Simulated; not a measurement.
# YP2Ni2, a composed functional: a self-consistent calculation at fixed positions

Program: an electronic-structure code (development build), plane waves with its own PAW datasets. The cell is a known structure type with other elements put in, then strained and with its atoms displaced. It was generated, and needn't be a real material.

## Input

Lengths are in Å, energies in eV and positions fractional. Keys for the starting density, mixing and convergence are left out.

```yaml
crystal:
  lattice:
    - [0.006941, 3.862514, 0.008417]
    - [3.940679, 0.006941, -0.069186]
    - [2.057963, 1.924489, -4.68654]
  atoms:
    - { symbol: "Y", position: [0.017648, 0.972081, 0.996035], spin: 0.0 }
    - { symbol: P, position: [0.34975, 0.358178, 0.256572], spin: 0.0 }
    - { symbol: P, position: [0.637348, 0.634379, 0.746337], spin: 0.0 }
    - { symbol: Ni, position: [0.74044, 0.244892, 0.506496], spin: 2.0 }
    - { symbol: Ni, position: [0.226274, 0.735071, 0.484057], spin: 2.0 }
kpoints:
  mp_grid: { grid: [5, 5, 4], shift: [0, 0, 0] }
magnetization:
  spin_polarized: true
scf:
  occupations: { method: fermi_dirac, width: 0.0447 }
hamiltonian:
  pseudopotentials: { kind: paw }
  xc: { exchange: pbe, correlation: pbe, exx: { coeff: 0.145 } }
basis:
  ecutwfc: 420
```

## Result

- Free energy: -17044.3141 eV per cell, -3408.8628 eV per atom (its zero depends on the PAW datasets)
- Energy extrapolated to zero smearing: -17044.3132 eV per cell
- Valence electrons: 57
- k-points at the start of the run: 51
- Spin: collinear, with every site's spin moment under 0.01 μB

Electrons near each atom are the smooth valence density's integral over a sphere (radii in Å: Y 1.40, P 1.39, Ni 1.38). The spheres may overlap, only waves up to 11 Å⁻¹ are summed, and the values aren't ionic charges.

| Atom | Electrons |
|---|---|
| Y 1 | 8.95 |
| P 2 | 5.07 |
| P 3 | 5.05 |
| Ni 4 | 18.29 |
| Ni 5 | 18.30 |

Long-wave Fourier components of the smooth valence density, as its integral over the cell times exp(-iG·r), in electrons:

| h k l | d, Å | Re | Im |
|---|---|---|---|
| 0 0 1 | 4.654 | -24.2 | -0.75 |
| 0 1 1 | 3.675 | 5.59 | 1.53 |
| 0 1 0 | 3.582 | 2.16 | 0.99 |
| 1 0 0 | 3.573 | 4.57 | -0.70 |
| 1 0 1 | 3.562 | -0.81 | -1.13 |
| 1 1 1 | 2.763 | -17.9 | -4.54 |
| 1 -1 0 | 2.753 | -18.9 | -2.38 |
| 0 1 2 | 2.481 | 1.24 | 0.41 |
| 1 0 -1 | 2.424 | 6.06 | -0.41 |
| 1 0 2 | 2.414 | 9.55 | 0.53 |
| 1 -1 -1 | 2.399 | 27.6 | -0.89 |
| 1 1 2 | 2.399 | 27.0 | 5.76 |
| 0 1 -1 | 2.396 | 4.26 | 0.59 |
| 1 1 0 | 2.353 | 26.8 | 4.19 |

This state isn't known to be the ground state.
